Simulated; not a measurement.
# S2TlNi2, PBE +U: a self-consistent calculation at fixed positions

Program: an electronic-structure code (development build), plane waves with its own PAW datasets. The cell is a known structure type with other elements put in, then strained and with its atoms displaced. It was generated, and needn't be a real material.

## Input

Lengths are in Å, energies in eV and positions fractional. Keys for the starting density, mixing and convergence are left out.

```yaml
crystal:
  lattice:
    - [0.002508, 3.74636, 0.013466]
    - [3.753256, 0.002508, -0.01349]
    - [1.901242, 1.851117, -6.486979]
  atoms:
    - { symbol: S, position: [0.363854, 0.338658, 0.31157] }
    - { symbol: S, position: [0.635126, 0.66457, 0.691751] }
    - { symbol: Tl, position: [0.028692, 0.052508, 0.982594] }
    - { symbol: Ni, position: [0.716307, 0.265219, 0.497206] }
    - { symbol: Ni, position: [0.285817, 0.78751, 0.477952] }
kpoints:
  mp_grid: { grid: [5, 5, 3], shift: [0.5, 0.5, 0.5] }
magnetization:
  spin_polarized: true
scf:
  occupations: { method: fermi_dirac, width: 0.0317 }
hamiltonian:
  pseudopotentials: { kind: paw }
  xc: pbe
  hubbard:
    projectors: all-electron-ortho-atomic
    sites: [{ species: Ni, l: d, u_eff: 2.33 }]
    double_counting: amf
basis:
  ecutwfc: 420
```

## Result

- Free energy: -24929.0360 eV per cell, -4985.8072 eV per atom (its zero depends on the PAW datasets)
- Energy extrapolated to zero smearing: -24929.0274 eV per cell
- Valence electrons: 61
- k-points at the start of the run: 38
- Spin: collinear, with every site's spin moment under 0.01 μB

Electrons near each atom are the smooth valence density's integral over a sphere (radii in Å: S 1.32, Tl 1.40, Ni 1.38). The spheres may overlap, only waves up to 11 Å⁻¹ are summed, and the values aren't ionic charges.

| Atom | Electrons |
|---|---|
| S 1 | 5.74 |
| S 2 | 5.48 |
| Tl 3 | 11.18 |
| Ni 4 | 18.16 |
| Ni 5 | 18.17 |

Long-wave Fourier components of the smooth valence density, as its integral over the cell times exp(-iG·r), in electrons:

| h k l | d, Å | Re | Im |
|---|---|---|---|
| 0 0 1 | 6.487 | -26.1 | -1.37 |
| 0 1 1 | 3.612 | 3.59 | -1.68 |
| 1 0 0 | 3.606 | -2.81 | -1.42 |
| 0 1 0 | 3.598 | 6.24 | -2.92 |
| 1 0 1 | 3.592 | 9.68 | -0.23 |
| 0 0 2 | 3.243 | 30.6 | 6.07 |
| 0 1 2 | 2.845 | 9.65 | -0.85 |
| 1 0 -1 | 2.842 | 17.9 | -2.41 |
| 0 1 -1 | 2.825 | 7.04 | -1.89 |
| 1 0 2 | 2.821 | 8.45 | -0.23 |
| 1 1 1 | 2.653 | -15.1 | -0.05 |
| 1 -1 0 | 2.650 | -14.9 | -3.08 |
| 1 -1 -1 | 2.462 | 28.5 | 2.17 |
| 1 1 0 | 2.456 | 26.7 | -6.63 |

This state isn't known to be the ground state.
